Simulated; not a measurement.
# Eu4S8Si2, PBE: a self-consistent calculation at fixed positions

Program: an electronic-structure code (development build), plane waves with its own PAW datasets. The cell is strained, with displaced atoms. It was generated, and needn't be a real material.

## Input

Lengths are in Å, energies in eV and positions fractional. Keys for the starting density, mixing and convergence are left out.

```yaml
crystal:
  lattice:
    - [6.623491, 0.028733, -0.029777]
    - [0.029078, 6.555796, -0.067046]
    - [-2.677512, -0.090726, 7.868409]
  atoms:
    - { symbol: Eu, position: [0.785756, 0.255201, 0.450214] }
    - { symbol: Eu, position: [0.218898, 0.750841, 0.551639] }
    - { symbol: S, position: [0.005848, 0.003569, 0.235056] }
    - { symbol: S, position: [0.997703, 0.493999, 0.764154] }
    - { symbol: S, position: [0.983626, 0.000531, 0.758192] }
    - { symbol: S, position: [0.001889, 0.508503, 0.243031] }
    - { symbol: S, position: [0.418946, 0.253246, 0.144933] }
    - { symbol: S, position: [0.579887, 0.753248, 0.862386] }
    - { symbol: Eu, position: [0.724136, 0.246772, 0.926484] }
    - { symbol: Eu, position: [0.280979, 0.7514, 0.068589] }
    - { symbol: S, position: [0.385685, 0.252306, 0.567469] }
    - { symbol: S, position: [0.616008, 0.752384, 0.434812] }
    - { symbol: Si, position: [0.220733, 0.241506, 0.290531] }
    - { symbol: Si, position: [0.780743, 0.755632, 0.702473] }
kpoints:
  mp_grid: { grid: [3, 3, 3], shift: [0.0, 0.0, 0.0] }
magnetization:
  spin_polarized: false
scf:
  occupations: { method: fermi_dirac }
  lower_state_search: "off"
hamiltonian:
  pseudopotentials: { kind: paw }
  xc: pbe
basis:
  ecutwfc: 420
```

## Result

- Free energy: -43547.1357 eV per cell, -3110.5097 eV per atom (its zero depends on the PAW datasets)
- Energy extrapolated to zero smearing: -43545.3434 eV per cell
- Valence electrons: 124
- k-points at the start of the run: 14
- Spin: not polarised

Electrons near each atom are the smooth valence density's integral over a sphere (radii in Å: Eu 1.40, S 1.32, Si 1.40). The spheres may overlap, only waves up to 11 Å⁻¹ are summed, and the values aren't ionic charges.

| Atom | Electrons |
|---|---|
| Eu 1 | 14.71 |
| Eu 2 | 14.71 |
| S 3 | 5.50 |
| S 4 | 5.42 |
| S 5 | 5.52 |
| S 6 | 5.40 |
| S 7 | 5.48 |
| S 8 | 5.42 |
| Eu 9 | 14.69 |
| Eu 10 | 14.69 |
| S 11 | 5.36 |
| S 12 | 5.40 |
| Si 13 | 4.15 |
| Si 14 | 4.14 |

Long-wave Fourier components of the smooth valence density, as its integral over the cell times exp(-iG·r), in electrons:

| h k l | d, Å | Re | Im |
|---|---|---|---|
| 0 0 1 | 7.855 | -4.88 | 0.48 |
| 0 1 0 | 6.555 | 0.27 | -0.04 |
| 1 0 0 | 6.261 | 5.78 | 0.34 |
| 1 0 -1 | 5.929 | 2.80 | -0.21 |
| 0 1 -1 | 5.083 | 5.39 | -0.06 |
| 0 1 1 | 4.983 | -3.87 | 0.58 |
| 1 1 0 | 4.531 | 35.7 | -0.70 |
| 1 -1 0 | 4.524 | -36.1 | 0.86 |
| 1 1 -1 | 4.434 | 4.40 | -0.26 |
| 1 -1 -1 | 4.360 | -2.41 | 1.46 |
| 1 0 1 | 4.264 | -14.9 | -0.10 |
| 1 0 -2 | 3.959 | 20.6 | -0.68 |
| 0 0 2 | 3.928 | 19.2 | 0.12 |
| 1 -1 1 | 3.591 | -1.82 | 0.09 |

This state isn't known to be the ground state.
